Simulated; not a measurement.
# Ni2F4, a composed functional: a self-consistent calculation at fixed positions

Program: an electronic-structure code (development build), plane waves with its own PAW datasets. The cell matches entry 9007538 of the Crystallography Open Database, at 0.999 times its volume per atom.

## Input

Lengths are in Å, energies in eV and positions fractional. Keys for the starting density, mixing and convergence are left out.

```yaml
crystal:
  lattice:
    - [4.64893026, 0.0, 0.0]
    - [0.0, 4.64893026, 0.0]
    - [0.0, 0.0, 3.08322318]
  atoms:
    - { symbol: Ni, position: [0.0, 0.0, 0.0], spin: 2.0 }
    - { symbol: Ni, position: [0.5, 0.5, 0.5], spin: -2.0 }
    - { symbol: F, position: [0.3012, 0.3012, 0.0] }
    - { symbol: F, position: [0.1988, 0.8012, 0.5] }
    - { symbol: F, position: [0.6988, 0.6988, 0.0] }
    - { symbol: F, position: [0.8012, 0.1988, 0.5] }
kpoints:
  mp_grid: { grid: [4, 4, 6], shift: [0, 0, 0] }
magnetization:
  spin_polarized: true
scf:
  occupations: { method: fermi_dirac }
hamiltonian:
  pseudopotentials: { kind: paw }
  xc: { exchange: pbesol, correlation: pbesol, exx: { coeff: 0.359 } }
basis:
  ecutwfc: 420
```

## Result

- Free energy: -14852.7866 eV per cell, -2475.4644 eV per atom (its zero depends on the PAW datasets)
- Energy extrapolated to zero smearing: -14852.7866 eV per cell
- Valence electrons: 64
- k-points at the start of the run: 28
- Spin: collinear
- Total spin moment of the cell: about 0.0 μB

Electrons near each atom are the smooth valence density's integral over a sphere (radii in Å: Ni 1.38, F 0.96). The spheres may overlap, only waves up to 11 Å⁻¹ are summed, and the values aren't ionic charges. The spin moments are the program's own, from other spheres that don't overlap.

| Atom | Electrons | Spin moment, μB |
|---|---|---|
| Ni 1 | 17.53 | 1.78 |
| Ni 2 | 17.53 | -1.78 |
| F 3 | 6.79 | -0.03 |
| F 4 | 6.79 | 0.03 |
| F 5 | 6.79 | -0.03 |
| F 6 | 6.79 | 0.03 |

Long-wave Fourier components of the smooth valence density, as its integral over the cell times exp(-iG·r), in electrons:

| h k l | d, Å | Re | Im |
|---|---|---|---|
| 1 1 0 | 3.287 | 30.0 | 0.00 |
| 1 -1 0 | 3.287 | 30.0 | 0.00 |
| 0 1 1 | 2.570 | 18.5 | 0.00 |
| 0 1 -1 | 2.570 | 18.5 | 0.00 |
| 1 0 1 | 2.570 | 18.5 | 0.00 |
| 1 0 -1 | 2.570 | 18.5 | 0.00 |
| 0 2 0 | 2.325 | 8.63 | 0.00 |
| 2 0 0 | 2.325 | 8.63 | 0.00 |
| 1 1 1 | 2.249 | -16.2 | 0.00 |
| 1 1 -1 | 2.249 | -16.2 | 0.00 |
| 1 -1 1 | 2.249 | 16.2 | 0.00 |
| 1 -1 -1 | 2.249 | 16.2 | 0.00 |
| 1 2 0 | 2.079 | 9.51 | 0.00 |
| 1 -2 0 | 2.079 | -9.51 | 0.00 |

This state isn't known to be the ground state.
